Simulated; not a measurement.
# LuRh2Si2, revPBE: a self-consistent calculation at fixed positions

Program: an electronic-structure code (development build), plane waves with its own PAW datasets. The cell is a crystal's, with a point defect. It was generated, and needn't be a real material.

## Input

Lengths are in Å, energies in eV and positions fractional. Keys for the starting density, mixing and convergence are left out.

```yaml
crystal:
  lattice:
    - [-0.022824, 3.96068, -0.083958]
    - [4.026215, -0.022824, 0.063267]
    - [1.92364, 2.072511, -5.171685]
  atoms:
    - { symbol: Lu, position: [0.722901, 0.276994, 0.497567] }
    - { symbol: Rh, position: [0.248789, 0.830172, 0.506208] }
    - { symbol: Rh, position: [0.977043, 0.991447, 0.010015] }
    - { symbol: Si, position: [0.376424, 0.391658, 0.25482] }
    - { symbol: Si, position: [0.652514, 0.686557, 0.730903] }
kpoints:
  mp_grid: { grid: [5, 5, 4], shift: [0.0, 0.5, 0.0] }
magnetization:
  spin_polarized: false
scf:
  occupations: { method: fermi_dirac }
  lower_state_search: "off"
hamiltonian:
  pseudopotentials: { kind: paw }
  xc: revpbe
basis:
  ecutwfc: 420
```

## Result

- Free energy: -28830.2553 eV per cell, -5766.0511 eV per atom (its zero depends on the PAW datasets)
- Energy extrapolated to zero smearing: -28830.1847 eV per cell
- Valence electrons: 67
- k-points at the start of the run: 51
- Spin: not polarised

Electrons near each atom are the smooth valence density's integral over a sphere (radii in Å: Lu 1.40, Rh 1.40, Si 1.40). The spheres may overlap, only waves up to 11 Å⁻¹ are summed, and the values aren't ionic charges.

| Atom | Electrons |
|---|---|
| Lu 1 | 23.78 |
| Rh 2 | 16.82 |
| Rh 3 | 15.83 |
| Si 4 | 3.93 |
| Si 5 | 4.02 |

Long-wave Fourier components of the smooth valence density, as its integral over the cell times exp(-iG·r), in electrons:

| h k l | d, Å | Re | Im |
|---|---|---|---|
| 0 0 1 | 5.156 | -22.0 | -0.69 |
| 0 1 0 | 3.788 | 13.3 | -6.93 |
| 1 0 1 | 3.747 | 13.9 | -5.36 |
| 0 1 1 | 3.711 | 6.40 | 8.81 |
| 1 0 0 | 3.646 | 6.91 | 8.50 |
| 1 -1 0 | 2.837 | -12.7 | -9.41 |
| 1 1 1 | 2.807 | -13.6 | 5.80 |
| 0 1 -1 | 2.654 | 9.30 | 7.92 |
| 1 0 2 | 2.650 | 6.84 | 6.22 |
| 0 0 2 | 2.578 | 32.9 | -1.54 |
| 0 1 2 | 2.575 | 13.2 | -8.54 |
| 1 0 -1 | 2.544 | 11.9 | -4.41 |
| 1 -1 1 | 2.541 | 31.4 | 9.73 |
| 1 1 2 | 2.474 | 31.3 | -3.66 |

This state isn't known to be the ground state.
